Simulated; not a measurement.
# YHg, ωPBEh: a self-consistent calculation at fixed positions

Program: an electronic-structure code (development build), plane waves with its own PAW datasets. The cell is a known structure type with other elements put in, then strained and with its atoms displaced. It was generated, and needn't be a real material.

## Input

Lengths are in Å, energies in eV and positions fractional. Keys for the starting density, mixing and convergence are left out.

```yaml
crystal:
  lattice:
    - [0.01004, 2.953366, 2.839482]
    - [2.845222, -0.058815, 2.908336]
    - [2.797901, 2.9749, -0.011494]
  atoms:
    - { symbol: "Y", position: [0.038615, 0.955263, 0.030554] }
    - { symbol: Hg, position: [0.490918, 0.50098, 0.532743] }
kpoints:
  mp_grid: { grid: [3, 3, 3], shift: [0, 0, 0] }
magnetization:
  spin_polarized: false
scf:
  occupations: { method: fermi_dirac }
hamiltonian:
  pseudopotentials: { kind: paw }
  xc: wpbeh
basis:
  ecutwfc: 420
```

## Result

The hybrid ran on the mesh above. Its free energy and density were then corrected to a 5×5×5 mesh, by adding the change that a PBE run showed between the two meshes.

- Free energy: -17655.1602 eV per cell, -8827.5801 eV per atom (its zero depends on the PAW datasets)
- Valence electrons: 31
- k-points at the start of the run: 14
- Spin: not polarised

Electrons near each atom are the smooth valence density's integral over a sphere (radii in Å: Y 1.40, Hg 1.40). The spheres may overlap, only waves up to 11 Å⁻¹ are summed, and the values aren't ionic charges.

| Atom | Electrons |
|---|---|
| Y 1 | 8.94 |
| Hg 2 | 18.89 |

Long-wave Fourier components of the smooth valence density, as its integral over the cell times exp(-iG·r), in electrons:

| h k l | d, Å | Re | Im |
|---|---|---|---|
| 0 1 0 | 3.409 | -8.02 | 1.76 |
| 0 0 1 | 3.333 | -7.55 | 1.66 |
| 1 1 1 | 3.320 | -7.62 | 1.20 |
| 1 0 0 | 3.303 | -7.84 | -2.17 |
| 1 0 1 | 2.993 | 16.9 | -3.99 |
| 1 1 0 | 2.878 | 16.9 | 0.80 |
| 0 1 1 | 2.816 | 16.2 | -2.08 |
| 0 1 -1 | 2.103 | 11.0 | 3.09 |
| 1 -1 0 | 2.064 | 10.7 | -1.01 |
| 2 1 1 | 2.047 | 10.7 | -1.95 |
| 1 1 2 | 2.038 | 10.3 | -3.82 |
| 1 2 1 | 2.033 | 10.8 | -0.90 |
| 1 0 -1 | 1.993 | 10.3 | 1.86 |
| 1 -1 1 | 1.811 | -4.67 | -0.61 |

This state isn't known to be the ground state.
